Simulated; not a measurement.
# P2ZrH2O6, r2SCAN: a self-consistent calculation at fixed positions

Program: an electronic-structure code (development build), plane waves with its own PAW datasets. The cell matches entry 1529538 of the Crystallography Open Database, at 0.990 times its volume per atom.

## Input

Lengths are in Å, energies in eV and positions fractional. Keys for the starting density, mixing and convergence are left out.

```yaml
crystal:
  lattice:
    - [5.399741, 0.0, 0.0]
    - [-2.69987, 4.676317, 0.0]
    - [0.0, 0.0, 5.560198]
  atoms:
    - { symbol: P, position: [0.3333, 0.6667, 0.298] }
    - { symbol: P, position: [0.6667, 0.3333, 0.702] }
    - { symbol: Zr, position: [0.0, 0.0, 0.0] }
    - { symbol: H, position: [0.3333, 0.6667, 0.554] }
    - { symbol: H, position: [0.6667, 0.3333, 0.446] }
    - { symbol: O, position: [0.18, 0.82, 0.214] }
    - { symbol: O, position: [0.18, 0.36, 0.214] }
    - { symbol: O, position: [0.64, 0.82, 0.214] }
    - { symbol: O, position: [0.82, 0.18, 0.786] }
    - { symbol: O, position: [0.82, 0.64, 0.786] }
    - { symbol: O, position: [0.36, 0.18, 0.786] }
kpoints:
  mp_grid: { grid: [4, 4, 3], shift: [0.0, 0.0, 0.0] }
magnetization:
  spin_polarized: false
scf:
  occupations: { method: fermi_dirac }
  lower_state_search: "off"
hamiltonian:
  pseudopotentials: { kind: paw }
  xc: r2scan
basis:
  ecutwfc: 500
```

## Result

- Free energy: -9166.4752 eV per cell, -833.3159 eV per atom (its zero depends on the PAW datasets)
- Energy extrapolated to zero smearing: -9166.4752 eV per cell
- Valence electrons: 60
- k-points at the start of the run: 17
- Spin: not polarised

Electrons near each atom are the smooth valence density's integral over a sphere (radii in Å: P 1.39, Zr 1.40, H 0.66, O 0.95). The spheres may overlap, only waves up to 11 Å⁻¹ are summed, and the values aren't ionic charges.

| Atom | Electrons |
|---|---|
| P 1 | 9.08 |
| P 2 | 9.08 |
| Zr 3 | 10.28 |
| H 4 | 0.76 |
| H 5 | 0.76 |
| O 6 | 6.00 |
| O 7 | 5.99 |
| O 8 | 5.99 |
| O 9 | 6.00 |
| O 10 | 5.99 |
| O 11 | 5.99 |

Long-wave Fourier components of the smooth valence density, as the integral over the cell of the density times exp(-iG·r), in electrons:

| h k l | d, Å | Re | Im |
|---|---|---|---|
| 0 0 1 | 5.560 | 12.9 | 0.00 |
| 0 1 0 | 4.676 | 6.89 | 0.00 |
| 1 0 0 | 4.676 | 6.89 | 0.00 |
| 1 -1 0 | 4.676 | 6.88 | 0.00 |
| 0 1 1 | 3.579 | 21.8 | 0.00 |
| 0 1 -1 | 3.579 | -4.49 | 0.00 |
| 1 0 1 | 3.579 | -4.49 | 0.00 |
| 1 0 -1 | 3.579 | 21.8 | 0.00 |
| 1 -1 1 | 3.579 | 21.8 | 0.00 |
| 1 -1 -1 | 3.579 | -4.49 | 0.00 |
| 0 0 2 | 2.780 | -18.8 | 0.00 |
| 1 1 0 | 2.700 | 0.76 | 0.00 |
| 1 -2 0 | 2.700 | 0.76 | 0.00 |
| 2 -1 0 | 2.700 | 0.76 | 0.00 |

This state isn't known to be the ground state.
